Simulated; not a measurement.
# Rh4Sn2Cu, r2SCAN: a self-consistent calculation at fixed positions

Program: an electronic-structure code (development build), plane waves with its own PAW datasets. The cell is a crystal's, with a point defect. It was generated, and needn't be a real material.

## Input

Lengths are in Å, energies in eV and positions fractional. Keys for the starting density, mixing and convergence are left out.

```yaml
crystal:
  lattice:
    - [-3.118036, 6.169829, 3.113924]
    - [3.126006, 0.004905, 3.112085]
    - [3.10399, 3.064432, 0.02692]
  atoms:
    - { symbol: Rh, position: [0.143229, 0.422588, 0.213168] }
    - { symbol: Rh, position: [0.638638, 0.880417, 0.234811] }
    - { symbol: Rh, position: [0.371813, 0.120374, 0.720407] }
    - { symbol: Rh, position: [0.860415, 0.602559, 0.77765] }
    - { symbol: Sn, position: [0.224832, 0.711072, 0.551555] }
    - { symbol: Sn, position: [0.745574, 0.266265, 0.495818] }
    - { symbol: Cu, position: [0.994049, 0.002499, 0.97392] }
kpoints:
  mp_grid: { grid: [3, 5, 5], shift: [0.0, 0.5, 0.0] }
magnetization:
  spin_polarized: false
scf:
  occupations: { method: fermi_dirac }
  lower_state_search: "off"
hamiltonian:
  pseudopotentials: { kind: paw }
  xc: r2scan
basis:
  ecutwfc: 500
```

## Result

- Free energy: -44370.4252 eV per cell, -6338.6322 eV per atom (its zero depends on the PAW datasets)
- Energy extrapolated to zero smearing: -44370.3571 eV per cell
- Valence electrons: 115
- k-points at the start of the run: 38
- Spin: not polarised

Electrons near each atom are the smooth valence density's integral over a sphere (radii in Å: Rh 1.40, Sn 1.40, Cu 1.40). The spheres may overlap, only waves up to 11 Å⁻¹ are summed, and the values aren't ionic charges.

| Atom | Electrons |
|---|---|
| Rh 1 | 16.43 |
| Rh 2 | 16.22 |
| Rh 3 | 16.15 |
| Rh 4 | 16.38 |
| Sn 5 | 12.64 |
| Sn 6 | 12.57 |
| Cu 7 | 18.70 |

Long-wave Fourier components of the smooth valence density, as its integral over the cell times exp(-iG·r), in electrons:

| h k l | d, Å | Re | Im |
|---|---|---|---|
| 1 0 0 | 7.163 | 18.4 | 1.28 |
| 0 1 1 | 3.754 | 14.4 | 5.50 |
| 0 1 0 | 3.737 | 9.64 | 1.15 |
| 1 0 1 | 3.696 | 20.9 | 4.85 |
| 1 1 1 | 3.587 | 2.90 | 2.77 |
| 2 0 0 | 3.582 | -10.2 | -1.96 |
| 1 -1 0 | 3.580 | -5.22 | 0.22 |
| 0 0 1 | 3.546 | 1.24 | 5.24 |
| 1 -1 -1 | 3.113 | -12.5 | 4.16 |
| 1 1 0 | 3.099 | -11.9 | 5.70 |
| 2 0 1 | 3.073 | -12.5 | 2.36 |
| 2 1 1 | 2.847 | 12.3 | 0.41 |
| 2 -1 0 | 2.846 | 13.5 | 3.17 |
| 1 0 -1 | 2.831 | 14.2 | -0.88 |

This state isn't known to be the ground state.
